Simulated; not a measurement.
# Tl2Ba3Cl2O5, PBE: a self-consistent calculation at fixed positions

Program: an electronic-structure code (development build), plane waves with its own PAW datasets. The cell matches entry 1001756 of the Crystallography Open Database, at 1.039 times its volume per atom.

## Input

Lengths are in Å, energies in eV and positions fractional. Keys for the starting density, mixing and convergence are left out.

```yaml
crystal:
  lattice:
    - [0.0, 4.4056, 0.0]
    - [4.4056, 0.0, 0.0]
    - [2.2028, 2.2028, -12.845909]
  atoms:
    - { symbol: Tl, position: [0.5828, 0.5828, 0.8344] }
    - { symbol: Tl, position: [0.4172, 0.4172, 0.1656] }
    - { symbol: Ba, position: [0.0, 0.0, 0.0] }
    - { symbol: Ba, position: [0.1643, 0.1643, 0.6714] }
    - { symbol: Ba, position: [0.8357, 0.8357, 0.3286] }
    - { symbol: Cl, position: [0.7095, 0.7095, 0.581] }
    - { symbol: Cl, position: [0.2905, 0.2905, 0.419] }
    - { symbol: O, position: [0.5, 0.5, 0.0] }
    - { symbol: O, position: [0.5907, 0.0907, 0.8186] }
    - { symbol: O, position: [0.0907, 0.5907, 0.8186] }
    - { symbol: O, position: [0.4093, 0.9093, 0.1814] }
    - { symbol: O, position: [0.9093, 0.4093, 0.1814] }
kpoints:
  mp_grid: { grid: [4, 4, 2], shift: [0.0, 0.0, 0.0] }
magnetization:
  spin_polarized: false
scf:
  occupations: { method: gaussian, width: 0.0521 }
  lower_state_search: "off"
hamiltonian:
  pseudopotentials: { kind: paw }
  xc: pbe
basis:
  ecutwfc: 420
```

## Result

- Free energy: -45742.1727 eV per cell, -3811.8477 eV per atom (its zero depends on the PAW datasets)
- Energy extrapolated to zero smearing: -45742.1709 eV per cell
- Valence electrons: 100
- k-points at the start of the run: 14
- Spin: not polarised

Electrons near each atom are the smooth valence density's integral over a sphere (radii in Å: Tl 1.40, Ba 1.40, Cl 1.28, O 0.95). The spheres may overlap, only waves up to 11 Å⁻¹ are summed, and the values aren't ionic charges.

| Atom | Electrons |
|---|---|
| Tl 1 | 11.42 |
| Tl 2 | 11.42 |
| Ba 3 | 7.28 |
| Ba 4 | 7.33 |
| Ba 5 | 7.33 |
| Cl 6 | 6.22 |
| Cl 7 | 6.22 |
| O 8 | 5.63 |
| O 9 | 5.57 |
| O 10 | 5.57 |
| O 11 | 5.57 |
| O 12 | 5.57 |

Long-wave Fourier components of the smooth valence density, as its integral over the cell times exp(-iG·r), in electrons:

| h k l | d, Å | Re | Im |
|---|---|---|---|
| 0 0 1 | 12.846 | 17.2 | 0.00 |
| 0 0 2 | 6.423 | -14.4 | 0.00 |
| 0 1 0 | 4.342 | -12.5 | 0.00 |
| 0 1 1 | 4.342 | -12.5 | 0.00 |
| 1 0 0 | 4.342 | -12.5 | 0.00 |
| 1 0 1 | 4.342 | -12.5 | 0.00 |
| 0 0 3 | 4.282 | -17.3 | 0.00 |
| 0 1 2 | 3.918 | -3.87 | 0.00 |
| 0 1 -1 | 3.918 | -3.87 | 0.00 |
| 1 0 2 | 3.918 | -3.87 | 0.00 |
| 1 0 -1 | 3.918 | -3.87 | 0.00 |
| 0 1 3 | 3.345 | 8.05 | 0.00 |
| 0 1 -2 | 3.345 | 8.05 | 0.00 |
| 1 0 3 | 3.345 | 8.05 | 0.00 |

This state isn't known to be the ground state.
